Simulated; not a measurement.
# GdPb3, PBE: a self-consistent calculation at fixed positions

Program: an electronic-structure code (development build), plane waves with its own PAW datasets. The cell is strained, with displaced atoms. It was generated, and needn't be a real material.

## Input

Lengths are in Å, energies in eV and positions fractional. Keys for the starting density, mixing and convergence are left out.

```yaml
crystal:
  lattice:
    - [4.834296, 0.023174, 0.010425]
    - [0.023174, 4.807965, -0.008403]
    - [0.010425, -0.008403, 4.810374]
  atoms:
    - { symbol: Gd, position: [0.010016, 0.911235, 0.960534] }
    - { symbol: Pb, position: [0.010017, 0.397701, 0.490348] }
    - { symbol: Pb, position: [0.498841, 0.994601, 0.437562] }
    - { symbol: Pb, position: [0.509237, 0.459344, 0.977377] }
kpoints:
  mp_grid: { grid: [4, 4, 4], shift: [0.0, 0.0, 0.5] }
magnetization:
  spin_polarized: false
scf:
  occupations: { method: fermi_dirac }
  lower_state_search: "off"
hamiltonian:
  pseudopotentials: { kind: paw }
  xc: pbe
basis:
  ecutwfc: 420
```

## Result

- Free energy: -45045.7621 eV per cell, -11261.4405 eV per atom (its zero depends on the PAW datasets)
- Energy extrapolated to zero smearing: -45045.3290 eV per cell
- Valence electrons: 60
- k-points at the start of the run: 32
- Spin: not polarised

Electrons near each atom are the smooth valence density's integral over a sphere (radii in Å: Gd 1.40, Pb 1.40). The spheres may overlap, only waves up to 11 Å⁻¹ are summed, and the values aren't ionic charges.

| Atom | Electrons |
|---|---|
| Gd 1 | 15.86 |
| Pb 2 | 12.10 |
| Pb 3 | 12.10 |
| Pb 4 | 12.08 |

Long-wave Fourier components of the smooth valence density, as the integral over the cell of the density times exp(-iG·r), in electrons:

| h k l | d, Å | Re | Im |
|---|---|---|---|
| 1 0 0 | 4.834 | 3.43 | -1.02 |
| 0 0 1 | 4.810 | 3.75 | 0.26 |
| 0 1 0 | 4.808 | 3.77 | -1.24 |
| 1 1 0 | 3.425 | 2.95 | 2.18 |
| 1 0 1 | 3.417 | 2.30 | 4.73 |
| 0 1 -1 | 3.406 | 1.76 | 10.2 |
| 1 0 -1 | 3.402 | 2.18 | -4.00 |
| 0 1 1 | 3.394 | -1.02 | 7.03 |
| 1 -1 0 | 3.393 | 2.54 | -3.62 |
| 1 1 1 | 2.791 | 25.6 | 16.0 |
| 1 1 -1 | 2.789 | 28.9 | 3.84 |
| 1 -1 1 | 2.780 | 27.8 | -6.42 |
| 1 -1 -1 | 2.765 | 23.6 | -18.0 |
| 2 0 0 | 2.417 | 25.6 | -2.38 |

This state isn't known to be the ground state. Spin polarisation was switched off, and a magnetic state may lie much lower.
